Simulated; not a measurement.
# Cu2Ga2Se4, LDA with spin-orbit coupling: a self-consistent calculation at fixed positions

Program: an electronic-structure code (development build), plane waves with its own PAW datasets. The cell is strained, with displaced atoms. It was generated, and needn't be a real material.

## Input

Lengths are in Å, energies in eV and positions fractional. Keys for the starting density, mixing and convergence are left out.

```yaml
crystal:
  lattice:
    - [-0.12643, 5.606115, -0.001594]
    - [5.642805, -0.12643, -0.066458]
    - [2.823391, 2.741407, -5.784908]
  atoms:
    - { symbol: Cu, position: [0.975068, 0.962381, 0.060814], spin: 1, spin_axis: [0.40354, 0.39182, -0.82682] }
    - { symbol: Cu, position: [0.774533, 0.254473, 0.511463], spin: 1, spin_axis: [0.40354, 0.39182, -0.82682] }
    - { symbol: Ga, position: [0.527996, 0.460724, 0.9892] }
    - { symbol: Ga, position: [0.266854, 0.733435, 0.458149] }
    - { symbol: Se, position: [0.4315, 0.400429, 0.707678] }
    - { symbol: Se, position: [0.647718, 0.068047, 0.231395] }
    - { symbol: Se, position: [0.88063, 0.807758, 0.782702] }
    - { symbol: Se, position: [0.075379, 0.561941, 0.253694] }
kpoints:
  mp_grid: { grid: [4, 4, 3], shift: [0.5, 0.0, 0.5] }
magnetization:
  noncollinear: true
  spin_orbit: true
scf:
  occupations: { method: fermi_dirac }
hamiltonian:
  pseudopotentials: { kind: paw_fr }
  xc: lda
basis:
  ecutwfc: 420
```

## Result

- Free energy: -42060.8239 eV per cell, -5257.6030 eV per atom (its zero depends on the PAW datasets)
- Energy extrapolated to zero smearing: -42060.8219 eV per cell
- Valence electrons: 128
- k-points at the start of the run: 48
- Spin: spinor wavefunctions, with every site's spin moment under 0.01 μB

Electrons near each atom are the smooth valence density's integral over a sphere (radii in Å: Cu 1.40, Ga 1.40, Se 1.40). The spheres may overlap, only waves up to 11 Å⁻¹ are summed, and the values aren't ionic charges.

| Atom | Electrons |
|---|---|
| Cu 1 | 18.88 |
| Cu 2 | 18.96 |
| Ga 3 | 12.19 |
| Ga 4 | 12.07 |
| Se 5 | 15.11 |
| Se 6 | 15.42 |
| Se 7 | 15.08 |
| Se 8 | 15.45 |

Long-wave Fourier components of the smooth valence density, as its integral over the cell times exp(-iG·r), in electrons:

| h k l | d, Å | Re | Im |
|---|---|---|---|
| 0 0 1 | 5.750 | -0.36 | -8.07 |
| 0 1 1 | 5.109 | 12.5 | -0.99 |
| 1 0 1 | 5.039 | 5.18 | -9.76 |
| 1 0 0 | 5.033 | 8.98 | 18.8 |
| 0 1 0 | 5.016 | -2.22 | -0.44 |
| 1 -1 0 | 4.066 | -0.52 | -2.24 |
| 1 1 1 | 3.887 | -2.12 | 15.8 |
| 1 -1 -1 | 3.345 | 31.1 | -47.8 |
| 1 -1 1 | 3.296 | 58.6 | 30.3 |
| 1 1 2 | 3.246 | 57.5 | -45.8 |
| 0 1 2 | 3.204 | -7.98 | -18.6 |
| 1 1 0 | 3.195 | 38.6 | 43.6 |
| 1 0 2 | 3.165 | 5.86 | 1.59 |
| 1 0 -1 | 3.162 | 8.34 | 12.7 |

This state isn't known to be the ground state.
